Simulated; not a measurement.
# Hg6I12, r2SCAN: a self-consistent calculation at fixed positions

Program: an electronic-structure code (development build), plane waves with its own PAW datasets. The cell is a slab in vacuum. It was generated, and needn't be a real material.

## Input

Lengths are in Å, energies in eV and positions fractional. Keys for the starting density, mixing and convergence are left out.

```yaml
crystal:
  lattice:
    - [4.455355, 0.0, 0.0]
    - [-0.089996, 12.77809, 0.0]
    - [0.0, 0.0, 28.21019936]
  atoms:
    - { symbol: Hg, position: [0.772875, 0.243551, 0.38672899] }
    - { symbol: Hg, position: [0.82588, 0.214697, 0.53929406] }
    - { symbol: Hg, position: [0.796031, 0.247706, 0.69869054] }
    - { symbol: Hg, position: [0.183222, 0.759955, 0.30130946] }
    - { symbol: Hg, position: [0.233012, 0.750431, 0.45588145] }
    - { symbol: Hg, position: [0.233062, 0.755632, 0.62969058] }
    - { symbol: I, position: [0.276508, 0.386878, 0.37870449] }
    - { symbol: I, position: [0.278882, 0.376609, 0.54062937] }
    - { symbol: I, position: [0.246551, 0.398114, 0.68514228] }
    - { symbol: I, position: [0.270981, 0.88947, 0.38358035] }
    - { symbol: I, position: [0.304208, 0.893754, 0.53873307] }
    - { symbol: I, position: [0.380137, 0.896398, 0.69478495] }
    - { symbol: I, position: [0.713507, 0.625006, 0.30730255] }
    - { symbol: I, position: [0.740709, 0.625738, 0.46215029] }
    - { symbol: I, position: [0.723642, 0.597706, 0.6283766] }
    - { symbol: I, position: [0.718002, 0.107467, 0.3034665] }
    - { symbol: I, position: [0.826305, 0.107611, 0.47217301] }
    - { symbol: I, position: [0.768201, 0.110667, 0.63242678] }
kpoints:
  mp_grid: { grid: [4, 2, 1], shift: [0.5, 0.0, 0.0] }
magnetization:
  spin_polarized: false
scf:
  occupations: { method: fermi_dirac }
  lower_state_search: "off"
hamiltonian:
  pseudopotentials: { kind: paw }
  xc: r2scan
efield:
  axis: 3
  dipole_correction: true
basis:
  ecutwfc: 500
```

## Result

- Free energy: -173305.3697 eV per cell, -9628.0761 eV per atom (its zero depends on the PAW datasets)
- Energy extrapolated to zero smearing: -173305.3184 eV per cell
- Valence electrons: 324
- k-points at the start of the run: 4
- Spin: not polarised

Electrons near each atom are the smooth valence density's integral over a sphere (radii in Å: Hg 1.40, I 1.40). The spheres may overlap, only waves up to 11 Å⁻¹ are summed, and the values aren't ionic charges.

| Atom | Electrons |
|---|---|
| Hg 1 | 18.44 |
| Hg 2 | 18.70 |
| Hg 3 | 18.52 |
| Hg 4 | 18.47 |
| Hg 5 | 18.57 |
| Hg 6 | 18.45 |
| I 7 | 15.05 |
| I 8 | 15.05 |
| I 9 | 15.01 |
| I 10 | 15.05 |
| I 11 | 15.04 |
| I 12 | 15.09 |
| I 13 | 15.04 |
| I 14 | 15.09 |
| I 15 | 15.02 |
| I 16 | 15.02 |
| I 17 | 15.25 |
| I 18 | 15.09 |

Long-wave Fourier components of the smooth valence density, as its integral over the cell times exp(-iG·r), in electrons:

| h k l | d, Å | Re | Im |
|---|---|---|---|
| 0 0 1 | 28.210 | -217 | 3.71 |
| 0 0 2 | 14.105 | 14.5 | -3.23 |
| 0 1 0 | 12.778 | 10.2 | 0.72 |
| 0 1 1 | 11.640 | 15.0 | 0.82 |
| 0 1 -1 | 11.640 | -29.3 | 1.90 |
| 0 1 2 | 9.470 | -5.86 | -4.65 |
| 0 1 -2 | 9.470 | 12.4 | -4.69 |
| 0 0 3 | 9.403 | 80.7 | -4.00 |
| 0 1 3 | 7.574 | -21.8 | 6.39 |
| 0 1 -3 | 7.574 | 11.2 | 2.71 |
| 0 0 4 | 7.053 | -23.1 | 14.0 |
| 0 2 0 | 6.389 | -73.3 | -5.93 |
| 0 2 1 | 6.231 | 25.1 | 11.3 |
| 0 2 -1 | 6.231 | 73.5 | -2.11 |

This state isn't known to be the ground state.
